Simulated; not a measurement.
# Er2Rh4, PBE +U: a self-consistent calculation at fixed positions

Program: an electronic-structure code (development build), plane waves with its own PAW datasets. The cell matches entry 1524404 of the Crystallography Open Database, at 0.988 times its volume per atom.

## Input

Lengths are in Å, energies in eV and positions fractional. Keys for the starting density, mixing and convergence are left out.

```yaml
crystal:
  lattice:
    - [0.0, 3.71768638, 3.71768638]
    - [3.71768638, 0.0, 3.71768638]
    - [3.71768638, 3.71768638, 0.0]
  atoms:
    - { symbol: Er, position: [0.0, 0.0, 0.0] }
    - { symbol: Er, position: [0.25, 0.25, 0.25] }
    - { symbol: Rh, position: [0.625, 0.625, 0.625] }
    - { symbol: Rh, position: [0.125, 0.625, 0.625] }
    - { symbol: Rh, position: [0.625, 0.625, 0.125] }
    - { symbol: Rh, position: [0.625, 0.125, 0.625] }
kpoints:
  mp_grid: { grid: [4, 4, 4], shift: [0.0, 0.0, 0.0] }
magnetization:
  spin_polarized: true
scf:
  occupations: { method: fermi_dirac, width: 0.1335 }
hamiltonian:
  pseudopotentials: { kind: paw }
  xc: pbe
  hubbard:
    projectors: all-electron-ortho-atomic
    sites: [{ species: Er, l: f, u_eff: 4.77 }]
basis:
  ecutwfc: 420
```

## Result

- Free energy: -49788.8986 eV per cell, -8298.1498 eV per atom (its zero depends on the PAW datasets)
- Energy extrapolated to zero smearing: -49788.7456 eV per cell
- Valence electrons: 112
- k-points at the start of the run: 36 (the crystal's symmetry wasn't imposed)
- Spin: collinear
- Total spin moment of the cell: about 6.0 μB

Electrons near each atom are the smooth valence density's integral over a sphere (radii in Å: Er 1.40, Rh 1.40). The spheres may overlap, only waves up to 11 Å⁻¹ are summed, and the values aren't ionic charges. The spin moments are the program's own, from other spheres that don't overlap.

| Atom | Electrons | Spin moment, μB |
|---|---|---|
| Er 1 | 19.94 | 2.99 |
| Er 2 | 19.94 | 2.99 |
| Rh 3 | 16.46 | -0.02 |
| Rh 4 | 16.46 | -0.02 |
| Rh 5 | 16.46 | -0.02 |
| Rh 6 | 16.46 | -0.02 |

Long-wave Fourier components of the smooth valence density, as its integral over the cell times exp(-iG·r), in electrons:

| h k l | d, Å | Re | Im |
|---|---|---|---|
| 0 0 1 | 4.293 | -1.63 | 1.63 |
| 0 1 0 | 4.293 | -1.63 | 1.63 |
| 1 0 0 | 4.293 | -1.63 | 1.63 |
| 1 1 1 | 4.293 | -1.63 | -1.63 |
| 1 2 1 | 2.629 | 26.0 | 0.00 |
| 2 1 1 | 2.629 | 26.0 | 0.00 |
| 0 1 -1 | 2.629 | 26.0 | 0.00 |
| 1 0 -1 | 2.629 | 26.0 | 0.00 |
| 1 1 2 | 2.629 | 26.0 | 0.00 |
| 1 -1 0 | 2.629 | 26.0 | 0.00 |
| 0 1 2 | 2.242 | 22.5 | 22.5 |
| 0 2 1 | 2.242 | 22.5 | 22.5 |
| 1 0 2 | 2.242 | 22.5 | 22.5 |
| 1 1 -1 | 2.242 | 22.5 | -22.5 |

This state isn't known to be the ground state. An open f shell has many self-consistent states, and a run often ends in a higher one.
